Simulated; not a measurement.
# Y2O8Mg2, r2SCAN: a self-consistent calculation at fixed positions

Program: an electronic-structure code (development build), plane waves with its own PAW datasets. The cell is a known structure type with other elements put in, then strained and with its atoms displaced. It was generated, and needn't be a real material.

## Input

Lengths are in Å, energies in eV and positions fractional. Keys for the starting density, mixing and convergence are left out.

```yaml
crystal:
  lattice:
    - [5.153681, -0.004366, 0.028986]
    - [-0.004492, 5.325391, 0.024225]
    - [-0.530724, 0.023044, 4.949955]
  atoms:
    - { symbol: "Y", position: [0.257553, 0.792119, 0.048956] }
    - { symbol: "Y", position: [0.718236, 0.233912, 0.984885] }
    - { symbol: O, position: [0.50479, 0.434384, 0.263786] }
    - { symbol: O, position: [0.025254, 0.445213, 0.755867] }
    - { symbol: O, position: [0.495218, 0.569808, 0.718648] }
    - { symbol: O, position: [0.004796, 0.565729, 0.265431] }
    - { symbol: Mg, position: [0.244073, 0.326434, 0.477368] }
    - { symbol: Mg, position: [0.758218, 0.696814, 0.548747] }
    - { symbol: O, position: [0.11771, 0.086949, 0.239267] }
    - { symbol: O, position: [0.374649, 0.070197, 0.756916] }
    - { symbol: O, position: [0.913915, 0.925659, 0.747227] }
    - { symbol: O, position: [0.614279, 0.914556, 0.264778] }
kpoints:
  mp_grid: { grid: [4, 4, 4], shift: [0.0, 0.5, 0.5] }
magnetization:
  spin_polarized: false
scf:
  occupations: { method: fermi_dirac }
  lower_state_search: "off"
hamiltonian:
  pseudopotentials: { kind: paw }
  xc: r2scan
basis:
  ecutwfc: 500
```

## Result

- Free energy: -16120.7232 eV per cell, -1343.3936 eV per atom (its zero depends on the PAW datasets)
- Energy extrapolated to zero smearing: -16120.4573 eV per cell
- Valence electrons: 90
- k-points at the start of the run: 32
- Spin: not polarised

Electrons near each atom are the smooth valence density's integral over a sphere (radii in Å: Y 1.40, O 0.95, Mg 1.40). The spheres may overlap, only waves up to 11 Å⁻¹ are summed, and the values aren't ionic charges.

| Atom | Electrons |
|---|---|
| Y 1 | 9.36 |
| Y 2 | 9.05 |
| O 3 | 5.61 |
| O 4 | 5.53 |
| O 5 | 5.61 |
| O 6 | 5.59 |
| Mg 7 | 10.56 |
| Mg 8 | 10.88 |
| O 9 | 5.65 |
| O 10 | 5.57 |
| O 11 | 5.60 |
| O 12 | 5.60 |

Long-wave Fourier components of the smooth valence density, as its integral over the cell times exp(-iG·r), in electrons:

| h k l | d, Å | Re | Im |
|---|---|---|---|
| 0 1 0 | 5.325 | -4.68 | 0.88 |
| 1 0 0 | 5.127 | -0.53 | -2.40 |
| 0 0 1 | 4.953 | -2.88 | -0.37 |
| 1 0 -1 | 3.757 | 3.47 | -1.22 |
| 1 -1 0 | 3.695 | 7.85 | -0.99 |
| 1 1 0 | 3.692 | -7.84 | 0.82 |
| 0 1 1 | 3.643 | 8.42 | -1.95 |
| 0 1 -1 | 3.610 | 10.9 | -1.33 |
| 1 0 1 | 3.395 | -4.66 | 0.56 |
| 1 -1 -1 | 3.081 | -24.2 | -5.58 |
| 1 1 -1 | 3.059 | 21.6 | -0.31 |
| 1 1 1 | 2.870 | 22.2 | -2.90 |
| 1 -1 1 | 2.855 | -21.8 | -0.89 |
| 0 2 0 | 2.663 | 2.66 | 2.32 |

This state isn't known to be the ground state.
